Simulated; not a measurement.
# O5LaSr2Re, a composed functional: a self-consistent calculation at fixed positions

Program: an electronic-structure code (development build), plane waves with its own PAW datasets. The cell is a crystal's, with a point defect. It was generated, and needn't be a real material.

## Input

Lengths are in Å, energies in eV and positions fractional. Keys for the starting density, mixing and convergence are left out.

```yaml
crystal:
  lattice:
    - [0.111411, 4.1917, 4.290128]
    - [4.378434, 0.106878, 4.294661]
    - [4.440857, 4.258656, 0.044455]
  atoms:
    - { symbol: O, position: [0.741027, 0.254459, 0.232894] }
    - { symbol: O, position: [0.26621, 0.748526, 0.731643] }
    - { symbol: O, position: [0.751015, 0.241143, 0.762985] }
    - { symbol: O, position: [0.242299, 0.256295, 0.757841] }
    - { symbol: O, position: [0.735809, 0.765135, 0.260045] }
    - { symbol: La, position: [0.483187, 0.504029, 0.497065] }
    - { symbol: Sr, position: [0.256375, 0.258372, 0.259951] }
    - { symbol: Sr, position: [0.748308, 0.750324, 0.756992] }
    - { symbol: Re, position: [0.989159, 0.019719, 0.00643] }
kpoints:
  mp_grid: { grid: [4, 4, 4], shift: [0.0, 0.0, 0.5] }
magnetization:
  spin_polarized: false
scf:
  occupations: { method: fermi_dirac, width: 0.0147 }
  lower_state_search: "off"
hamiltonian:
  pseudopotentials: { kind: paw }
  xc: { exchange: r2scan, correlation: pbe }
total_charge: -1
basis:
  ecutwfc: 500
```

## Result

- Free energy: -27090.1687 eV per cell, -3010.0187 eV per atom (its zero depends on the PAW datasets)
- Energy extrapolated to zero smearing: -27090.1645 eV per cell
- Valence electrons: 77
- k-points at the start of the run: 32
- Spin: not polarised

Electrons near each atom are the smooth valence density's integral over a sphere (radii in Å: O 0.95, La 1.40, Sr 1.40, Re 1.40). The spheres may overlap, only waves up to 11 Å⁻¹ are summed, and the values aren't ionic charges.

| Atom | Electrons |
|---|---|
| O 1 | 5.75 |
| O 2 | 5.72 |
| O 3 | 5.74 |
| O 4 | 5.78 |
| O 5 | 5.71 |
| La 6 | 8.88 |
| Sr 7 | 7.97 |
| Sr 8 | 7.97 |
| Re 9 | 13.66 |

Long-wave Fourier components of the smooth valence density, as its integral over the cell times exp(-iG·r), in electrons:

| h k l | d, Å | Re | Im |
|---|---|---|---|
| 1 1 1 | 5.024 | 6.23 | 3.65 |
| 0 0 1 | 4.955 | 4.54 | 4.82 |
| 0 1 0 | 4.857 | 4.29 | -6.46 |
| 1 0 0 | 4.853 | 2.90 | 5.39 |
| 0 1 1 | 4.351 | 10.1 | -3.27 |
| 1 1 0 | 4.270 | 10.0 | 0.41 |
| 1 0 1 | 4.169 | 20.2 | 3.32 |
| 1 1 2 | 3.073 | 17.3 | -4.47 |
| 1 2 1 | 3.064 | 8.08 | -1.94 |
| 1 0 -1 | 3.031 | 8.06 | 1.99 |
| 2 1 1 | 2.997 | 16.6 | 0.00 |
| 0 1 -1 | 2.970 | 16.4 | -2.15 |
| 1 -1 0 | 2.951 | 16.1 | 3.72 |
| 1 2 2 | 2.650 | 3.43 | 1.90 |

This state isn't known to be the ground state.
